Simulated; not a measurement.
# Cl4Se4, PBE: a self-consistent calculation at fixed positions

Program: an electronic-structure code (development build), plane waves with its own PAW datasets. The cell is a known structure type with other elements put in, at an estimated volume. It was generated, and needn't be a real material.

## Input

Lengths are in Å, energies in eV and positions fractional. Keys for the starting density, mixing and convergence are left out.

```yaml
crystal:
  lattice:
    - [-13.596754, 0.0, 0.0]
    - [0.0, -3.258814, 2.565398]
    - [0.0, 3.258814, 2.565398]
  atoms:
    - { symbol: Cl, position: [0.83361, 0.9389, 0.0611] }
    - { symbol: Cl, position: [0.16639, 0.0611, 0.9389] }
    - { symbol: Cl, position: [0.66639, 0.4389, 0.5611] }
    - { symbol: Cl, position: [0.33361, 0.5611, 0.4389] }
    - { symbol: Se, position: [0.94816, 0.1849, 0.4403] }
    - { symbol: Se, position: [0.05184, 0.4403, 0.1849] }
    - { symbol: Se, position: [0.55184, 0.6849, 0.9403] }
    - { symbol: Se, position: [0.44816, 0.9403, 0.6849] }
kpoints:
  mp_grid: { grid: [2, 5, 5], shift: [0.5, 0.5, 0.5] }
magnetization:
  spin_polarized: false
scf:
  occupations: { method: fermi_dirac }
  lower_state_search: "off"
hamiltonian:
  pseudopotentials: { kind: paw }
  xc: pbe
basis:
  ecutwfc: 420
```

## Result

- Free energy: -26195.6087 eV per cell, -3274.4511 eV per atom (its zero depends on the PAW datasets)
- Energy extrapolated to zero smearing: -26195.6086 eV per cell
- Valence electrons: 92
- k-points at the start of the run: 9
- Spin: not polarised

Electrons near each atom are the smooth valence density's integral over a sphere (radii in Å: Cl 1.28, Se 1.40). The spheres may overlap, only waves up to 11 Å⁻¹ are summed, and the values aren't ionic charges.

| Atom | Electrons |
|---|---|
| Cl 1 | 6.15 |
| Cl 2 | 6.15 |
| Cl 3 | 6.15 |
| Cl 4 | 6.15 |
| Se 5 | 15.03 |
| Se 6 | 15.03 |
| Se 7 | 15.03 |
| Se 8 | 15.03 |

Long-wave Fourier components of the smooth valence density, as the integral over the cell of the density times exp(-iG·r), in electrons:

| h k l | d, Å | Re | Im |
|---|---|---|---|
| 2 0 0 | 6.798 | 34.1 | 0.00 |
| 1 0 1 | 3.865 | -3.99 | -29.9 |
| 1 0 -1 | 3.865 | -3.99 | 29.9 |
| 1 1 0 | 3.865 | -3.99 | -29.9 |
| 1 -1 0 | 3.865 | -3.99 | 29.9 |
| 2 0 1 | 3.468 | -2.45 | -18.6 |
| 2 0 -1 | 3.468 | 2.45 | -18.6 |
| 2 1 0 | 3.468 | 2.45 | 18.6 |
| 2 -1 0 | 3.468 | -2.45 | 18.6 |
| 4 0 0 | 3.399 | 4.12 | 0.00 |
| 0 1 -1 | 3.259 | 9.53 | 0.00 |
| 1 1 -1 | 3.169 | -23.1 | 0.00 |
| 1 -1 1 | 3.169 | 23.1 | 0.00 |
| 3 0 1 | 3.012 | -19.4 | -15.5 |

This state isn't known to be the ground state.
